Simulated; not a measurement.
# NbO6Ba2Tb, PBE: a self-consistent calculation at fixed positions

Program: an electronic-structure code (development build), plane waves with its own PAW datasets. The cell is strained, with displaced atoms. It was generated, and needn't be a real material.

## Input

Lengths are in Å, energies in eV and positions fractional. Keys for the starting density, mixing and convergence are left out.

```yaml
crystal:
  lattice:
    - [-0.041877, 5.995985, 0.043625]
    - [6.137845, -0.041877, 0.090797]
    - [2.983639, 2.946138, -4.146289]
  atoms:
    - { symbol: Nb, position: [0.498953, 0.488808, 0.980618] }
    - { symbol: O, position: [0.305392, 0.239005, 0.991989] }
    - { symbol: O, position: [0.224199, 0.702597, 0.018975] }
    - { symbol: O, position: [0.686562, 0.773591, 0.009501] }
    - { symbol: O, position: [0.70817, 0.28089, 0.039212] }
    - { symbol: Ba, position: [0.738412, 0.231626, 0.503655] }
    - { symbol: Ba, position: [0.238332, 0.71716, 0.515113] }
    - { symbol: O, position: [0.251562, 0.262803, 0.500186] }
    - { symbol: O, position: [0.736207, 0.744341, 0.522684] }
    - { symbol: Tb, position: [0.970071, 0.994365, 0.019442] }
kpoints:
  mp_grid: { grid: [4, 4, 4], shift: [0.0, 0.5, 0.0] }
magnetization:
  spin_polarized: false
scf:
  occupations: { method: fermi_dirac }
  lower_state_search: "off"
hamiltonian:
  pseudopotentials: { kind: paw }
  xc: pbe
basis:
  ecutwfc: 420
```

## Result

- Free energy: -29808.7481 eV per cell, -2980.8748 eV per atom (its zero depends on the PAW datasets)
- Energy extrapolated to zero smearing: -29808.3122 eV per cell
- Valence electrons: 88
- k-points at the start of the run: 32
- Spin: not polarised

Electrons near each atom are the smooth valence density's integral over a sphere (radii in Å: Nb 1.40, O 0.95, Ba 1.40, Tb 1.40). The spheres may overlap, only waves up to 11 Å⁻¹ are summed, and the values aren't ionic charges.

| Atom | Electrons |
|---|---|
| Nb 1 | 12.20 |
| O 2 | 5.75 |
| O 3 | 5.64 |
| O 4 | 5.66 |
| O 5 | 5.78 |
| Ba 6 | 7.38 |
| Ba 7 | 7.37 |
| O 8 | 5.65 |
| O 9 | 5.75 |
| Tb 10 | 17.12 |

Long-wave Fourier components of the smooth valence density, as its integral over the cell times exp(-iG·r), in electrons:

| h k l | d, Å | Re | Im |
|---|---|---|---|
| 0 1 0 | 5.032 | 2.90 | -0.34 |
| 1 0 0 | 4.919 | 0.22 | 2.47 |
| 0 1 1 | 4.889 | 4.19 | -2.54 |
| 1 0 1 | 4.850 | 2.54 | -0.22 |
| 1 -1 0 | 4.319 | 22.0 | 2.28 |
| 1 1 1 | 4.258 | 22.5 | 1.72 |
| 0 0 1 | 4.212 | 22.4 | -1.22 |
| 0 2 1 | 3.068 | 17.8 | 3.32 |
| 1 1 0 | 3.043 | 15.7 | 7.12 |
| 1 -1 1 | 3.031 | 15.6 | 0.54 |
| 1 -1 -1 | 2.999 | 15.3 | -1.81 |
| 2 0 1 | 2.998 | 17.9 | 1.95 |
| 1 1 2 | 2.948 | 14.9 | 3.12 |
| 1 -2 0 | 2.627 | 13.5 | 2.82 |

This state isn't known to be the ground state.
